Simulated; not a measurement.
# Co6W2, PBE: a self-consistent calculation at fixed positions

Program: an electronic-structure code (development build), plane waves with its own PAW datasets. The cell matches entry 1524836 of the Crystallography Open Database, at 1.016 times its volume per atom.

## Input

Lengths are in Å, energies in eV and positions fractional. Keys for the starting density, mixing and convergence are left out.

```yaml
crystal:
  lattice:
    - [2.573706, 4.45779, 0.0]
    - [-2.573706, 4.45779, 0.0]
    - [0.0, 0.0, 4.142058]
  atoms:
    - { symbol: Co, position: [0.833, 0.833, 0.25] }
    - { symbol: Co, position: [0.167, 0.666, 0.75] }
    - { symbol: Co, position: [0.334, 0.833, 0.25] }
    - { symbol: Co, position: [0.167, 0.167, 0.75] }
    - { symbol: Co, position: [0.833, 0.334, 0.25] }
    - { symbol: Co, position: [0.666, 0.167, 0.75] }
    - { symbol: W, position: [0.3333, 0.3334, 0.25] }
    - { symbol: W, position: [0.6666, 0.6667, 0.75] }
kpoints:
  mp_grid: { grid: [4, 4, 4], shift: [0.0, 0.0, 0.0] }
magnetization:
  spin_polarized: false
scf:
  occupations: { method: fermi_dirac }
  lower_state_search: "off"
hamiltonian:
  pseudopotentials: { kind: paw }
  xc: pbe
basis:
  ecutwfc: 420
```

## Result

- Free energy: -51527.2387 eV per cell, -6440.9048 eV per atom (its zero depends on the PAW datasets)
- Energy extrapolated to zero smearing: -51527.1052 eV per cell
- Valence electrons: 130
- k-points at the start of the run: 21
- Spin: not polarised

Electrons near each atom are the smooth valence density's integral over a sphere (radii in Å: Co 1.39, W 1.40). The spheres may overlap, only waves up to 11 Å⁻¹ are summed, and the values aren't ionic charges.

| Atom | Electrons |
|---|---|
| Co 1 | 17.20 |
| Co 2 | 17.20 |
| Co 3 | 17.20 |
| Co 4 | 17.20 |
| Co 5 | 17.20 |
| Co 6 | 17.20 |
| W 7 | 12.72 |
| W 8 | 12.72 |

Long-wave Fourier components of the smooth valence density, as its integral over the cell times exp(-iG·r), in electrons:

| h k l | d, Å | Re | Im |
|---|---|---|---|
| 1 1 0 | 4.458 | 4.25 | 0.00 |
| 0 1 0 | 4.458 | 4.25 | 0.00 |
| 1 0 0 | 4.458 | 4.25 | 0.00 |
| 1 1 1 | 3.034 | -9.30 | 0.00 |
| 1 1 -1 | 3.034 | 9.30 | 0.00 |
| 0 1 1 | 3.034 | 9.31 | 0.00 |
| 0 1 -1 | 3.034 | -9.31 | 0.00 |
| 1 0 1 | 3.034 | 9.31 | 0.00 |
| 1 0 -1 | 3.034 | -9.31 | 0.00 |
| 1 2 0 | 2.574 | -11.1 | 0.00 |
| 2 1 0 | 2.574 | -11.1 | 0.00 |
| 1 -1 0 | 2.574 | -11.1 | 0.01 |
| 2 2 0 | 2.229 | -36.0 | 0.00 |
| 0 2 0 | 2.229 | -36.0 | 0.00 |

This state isn't known to be the ground state.
